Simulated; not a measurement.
# Fe2CsAs2, r2SCAN: a self-consistent calculation at fixed positions

Program: an electronic-structure code (development build), plane waves with its own PAW datasets. The cell is a known structure type with other elements put in, at an estimated volume. It was generated, and needn't be a real material.

## Input

Lengths are in Å, energies in eV and positions fractional. Keys for the starting density, mixing and convergence are left out.

```yaml
crystal:
  lattice:
    - [0.0, 4.120239, 0.0]
    - [4.120239, 0.0, 0.0]
    - [2.060119, 2.060119, -6.675002]
  atoms:
    - { symbol: Fe, position: [0.75, 0.25, 0.5] }
    - { symbol: Fe, position: [0.25, 0.75, 0.5] }
    - { symbol: Cs, position: [0.0, 0.0, 0.0] }
    - { symbol: As, position: [0.3456, 0.3456, 0.3088] }
    - { symbol: As, position: [0.6544, 0.6544, 0.6912] }
kpoints:
  mp_grid: { grid: [5, 5, 3], shift: [0.0, 0.0, 0.0] }
magnetization:
  spin_polarized: false
scf:
  occupations: { method: gaussian, width: 0.0802 }
  lower_state_search: "off"
hamiltonian:
  pseudopotentials: { kind: paw }
  xc: r2scan
basis:
  ecutwfc: 500
```

## Result

- Free energy: -24386.6604 eV per cell, -4877.3321 eV per atom (its zero depends on the PAW datasets)
- Energy extrapolated to zero smearing: -24386.6515 eV per cell
- Valence electrons: 71
- k-points at the start of the run: 24
- Spin: not polarised

Electrons near each atom are the smooth valence density's integral over a sphere (radii in Å: Fe 1.40, Cs 1.40, As 1.40). The spheres may overlap, only waves up to 11 Å⁻¹ are summed, and the values aren't ionic charges.

| Atom | Electrons |
|---|---|
| Fe 1 | 15.70 |
| Fe 2 | 15.70 |
| Cs 3 | 6.70 |
| As 4 | 14.25 |
| As 5 | 14.25 |

Long-wave Fourier components of the smooth valence density, as its integral over the cell times exp(-iG·r), in electrons:

| h k l | d, Å | Re | Im |
|---|---|---|---|
| 0 0 1 | 6.675 | -32.6 | 0.00 |
| 0 1 0 | 3.937 | -8.66 | 0.00 |
| 0 1 1 | 3.937 | -8.66 | 0.00 |
| 1 0 0 | 3.937 | -8.66 | 0.00 |
| 1 0 1 | 3.937 | -8.66 | 0.00 |
| 0 0 2 | 3.337 | 11.9 | 0.00 |
| 0 1 -1 | 3.023 | 22.7 | 0.00 |
| 1 0 -1 | 3.023 | 22.7 | 0.00 |
| 0 1 2 | 3.023 | 22.7 | 0.00 |
| 1 0 2 | 3.023 | 22.7 | 0.00 |
| 1 -1 0 | 2.913 | 0.08 | 0.00 |
| 1 1 1 | 2.913 | 0.08 | 0.00 |
| 1 -1 1 | 2.670 | 16.9 | 0.00 |
| 1 -1 -1 | 2.670 | 16.9 | 0.00 |

This state isn't known to be the ground state.
